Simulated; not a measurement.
# N2, revPBE: a self-consistent calculation at fixed positions

Program: an electronic-structure code (development build), plane waves with its own PAW datasets. The system is an isolated atom, molecule or cluster in a periodic box.

## Input

Lengths are in Å, energies in eV and positions fractional. Keys for the starting density, mixing and convergence are left out.

```yaml
crystal:
  lattice:
    - [11.670437, 0.0, 0.0]
    - [0.0, 11.117252, 0.0]
    - [0.0, 0.0, 9.53823]
  atoms:
    - { symbol: "N", position: [0.836462, 0.423576, 0.5073] }
    - { symbol: "N", position: [0.859516, 0.478258, 0.37806] }
kpoints:
  mp_grid: { grid: [1, 1, 1], shift: [0.0, 0.0, 0.0] }
magnetization:
  spin_polarized: false
scf:
  occupations: { method: methfessel_paxton, width: 0.1341 }
  lower_state_search: "off"
hamiltonian:
  pseudopotentials: { kind: paw }
  xc: revpbe
basis:
  ecutwfc: 420
```

## Result

- Free energy: -767.4490 eV per cell, -383.7245 eV per atom (its zero depends on the PAW datasets)
- Energy extrapolated to zero smearing: -767.4490 eV per cell
- Valence electrons: 10
- k-points at the start of the run: 1
- Spin: not polarised

Electrons near each atom are the smooth valence density's integral over a sphere (radii in Å: N 1.02). The spheres may overlap, only waves up to 11 Å⁻¹ are summed, and the values aren't ionic charges.

| Atom | Electrons |
|---|---|
| N 1 | 4.60 |
| N 2 | 4.60 |

Long-wave Fourier components of the smooth valence density, as its integral over the cell times exp(-iG·r), in electrons:

| h k l | d, Å | Re | Im |
|---|---|---|---|
| 1 0 0 | 11.670 | 5.57 | 7.88 |
| 0 1 0 | 11.117 | -9.05 | -2.88 |
| 0 0 1 | 9.538 | -8.17 | -3.08 |
| 1 1 0 | 8.050 | -2.74 | -8.63 |
| 1 -1 0 | 8.050 | -7.41 | -5.60 |
| 1 0 1 | 7.385 | -2.20 | -8.42 |
| 1 0 -1 | 7.385 | -6.76 | -4.57 |
| 0 1 1 | 7.239 | 7.01 | 5.54 |
| 0 1 -1 | 7.239 | 7.66 | -0.40 |
| 1 1 1 | 6.152 | -0.47 | 8.77 |
| 1 1 -1 | 6.152 | 4.36 | 5.54 |
| 1 -1 1 | 6.152 | 4.15 | 6.56 |
| 1 -1 -1 | 6.152 | 8.13 | 2.40 |
| 2 0 0 | 5.835 | -2.90 | 8.21 |

This state isn't known to be the ground state.
